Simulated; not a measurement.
# TmSi2V2, PBEsol +U with spin-orbit coupling: a self-consistent calculation at fixed positions

Program: an electronic-structure code (development build), plane waves with its own PAW datasets. The cell is a known structure type with other elements put in, at an estimated volume. It was generated, and needn't be a real material.

## Input

Lengths are in Å, energies in eV and positions fractional. Keys for the starting density, mixing and convergence are left out.

```yaml
crystal:
  lattice:
    - [0.0, 4.085089, 0.0]
    - [4.085089, 0.0, 0.0]
    - [2.042544, 2.042544, -4.668757]
  atoms:
    - { symbol: Tm, position: [0.0, 0.0, 0.0] }
    - { symbol: Si, position: [0.375, 0.375, 0.25] }
    - { symbol: Si, position: [0.625, 0.625, 0.75] }
    - { symbol: V, position: [0.75, 0.25, 0.5] }
    - { symbol: V, position: [0.25, 0.75, 0.5] }
kpoints:
  mp_grid: { grid: [5, 5, 4], shift: [0.0, 0.0, 0.0] }
magnetization:
  noncollinear: true
  spin_orbit: true
scf:
  occupations: { method: fermi_dirac }
hamiltonian:
  pseudopotentials: { kind: paw_fr }
  xc: pbesol
  hubbard:
    projectors: all-electron-ortho-atomic
    sites: [{ species: Tm, l: f, u_eff: 1.74 }]
basis:
  ecutwfc: 420
```

## Result

- Free energy: -19824.8235 eV per cell, -3964.9647 eV per atom (its zero depends on the PAW datasets)
- Energy extrapolated to zero smearing: -19824.6987 eV per cell
- Valence electrons: 57
- k-points at the start of the run: 51 (the crystal's symmetry wasn't imposed)
- Spin: spinor wavefunctions, with every site's spin moment under 0.01 μB

Electrons near each atom are the smooth valence density's integral over a sphere (radii in Å: Tm 1.40, Si 1.40, V 1.40). The spheres may overlap, only waves up to 11 Å⁻¹ are summed, and the values aren't ionic charges.

| Atom | Electrons |
|---|---|
| Tm 1 | 20.92 |
| Si 2 | 4.04 |
| Si 3 | 4.04 |
| V 4 | 12.64 |
| V 5 | 12.64 |

Eigenvalues of the Hubbard occupation matrices (spin and orbital together):

- Tm 1 4f: 0.28 0.28 0.98 0.98 0.99 0.99 0.99 0.99 1.00 1.00 1.00 1.00 1.00 1.00

Long-wave Fourier components of the smooth valence density, as its integral over the cell times exp(-iG·r), in electrons:

| h k l | d, Å | Re | Im |
|---|---|---|---|
| 0 0 1 | 4.669 | -2.21 | 0.00 |
| 0 1 0 | 3.743 | 15.0 | 0.00 |
| 1 0 0 | 3.743 | 15.0 | 0.00 |
| 0 1 1 | 3.743 | 15.0 | 0.00 |
| 1 0 1 | 3.743 | 15.0 | 0.00 |
| 1 -1 0 | 2.889 | 1.15 | 0.00 |
| 1 1 1 | 2.889 | 1.15 | 0.00 |
| 0 1 -1 | 2.476 | 14.7 | 0.00 |
| 1 0 -1 | 2.476 | 14.7 | 0.00 |
| 0 1 2 | 2.476 | 14.7 | 0.00 |
| 1 0 2 | 2.476 | 14.7 | 0.00 |
| 1 1 0 | 2.456 | 27.8 | 0.00 |
| 1 -1 1 | 2.456 | 27.8 | 0.00 |
| 1 -1 -1 | 2.456 | 27.8 | 0.00 |

A later search on this cell and these settings reached a lower state, so the state above isn't the ground state. An open f shell has many self-consistent states, and a run often ends in a higher one.
